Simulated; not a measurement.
# O2Bi2F2Ca2, PBE: a self-consistent calculation at fixed positions

Program: an electronic-structure code (development build), plane waves with its own PAW datasets. The cell is strained, with displaced atoms. It was generated, and needn't be a real material.

## Input

Lengths are in Å, energies in eV and positions fractional. Keys for the starting density, mixing and convergence are left out.

```yaml
crystal:
  lattice:
    - [2.713782, 2.695512, -0.013354]
    - [2.729144, -2.710874, 0.001727]
    - [0.02948, 0.038235, -13.677037]
  atoms:
    - { symbol: O, position: [0.330565, 0.263261, 0.005824] }
    - { symbol: O, position: [0.706637, 0.783261, 0.982656] }
    - { symbol: Bi, position: [0.250141, 0.761779, 0.894157] }
    - { symbol: Bi, position: [0.749725, 0.175248, 0.100712] }
    - { symbol: F, position: [0.248208, 0.174197, 0.500478] }
    - { symbol: F, position: [0.694977, 0.719437, 0.502516] }
    - { symbol: Ca, position: [0.168343, 0.792524, 0.596919] }
    - { symbol: Ca, position: [0.773755, 0.292358, 0.400267] }
kpoints:
  mp_grid: { grid: [5, 5, 2], shift: [0.5, 0.5, 0.0] }
magnetization:
  spin_polarized: false
scf:
  occupations: { method: fermi_dirac }
  lower_state_search: "off"
hamiltonian:
  pseudopotentials: { kind: paw }
  xc: pbe
basis:
  ecutwfc: 420
```

## Result

- Free energy: -31179.7747 eV per cell, -3897.4718 eV per atom (its zero depends on the PAW datasets)
- Energy extrapolated to zero smearing: -31179.7444 eV per cell
- Valence electrons: 76
- k-points at the start of the run: 26
- Spin: not polarised

Electrons near each atom are the smooth valence density's integral over a sphere (radii in Å: O 0.95, Bi 1.40, F 0.96, Ca 1.40). The spheres may overlap, only waves up to 11 Å⁻¹ are summed, and the values aren't ionic charges.

| Atom | Electrons |
|---|---|
| O 1 | 5.61 |
| O 2 | 5.64 |
| Bi 3 | 12.66 |
| Bi 4 | 12.73 |
| F 5 | 6.76 |
| F 6 | 6.74 |
| Ca 7 | 8.60 |
| Ca 8 | 8.42 |

Long-wave Fourier components of the smooth valence density, as its integral over the cell times exp(-iG·r), in electrons:

| h k l | d, Å | Re | Im |
|---|---|---|---|
| 0 0 1 | 13.677 | 5.38 | 0.79 |
| 0 0 2 | 6.838 | 37.0 | 0.87 |
| 0 0 3 | 4.559 | -6.29 | 1.21 |
| 0 1 0 | 3.847 | 7.37 | 1.51 |
| 1 0 0 | 3.825 | -1.60 | 0.83 |
| 0 1 -1 | 3.704 | 21.6 | -0.18 |
| 0 1 1 | 3.702 | -15.7 | -0.15 |
| 1 0 1 | 3.690 | 12.4 | 1.58 |
| 1 0 -1 | 3.677 | -22.6 | -0.73 |
| 0 0 4 | 3.419 | -3.78 | -0.42 |
| 0 1 -2 | 3.354 | 9.50 | 6.14 |
| 0 1 2 | 3.351 | -2.53 | -5.57 |
| 1 0 2 | 3.348 | 0.96 | -1.41 |
| 1 0 -2 | 3.328 | -9.06 | 2.58 |

This state isn't known to be the ground state.
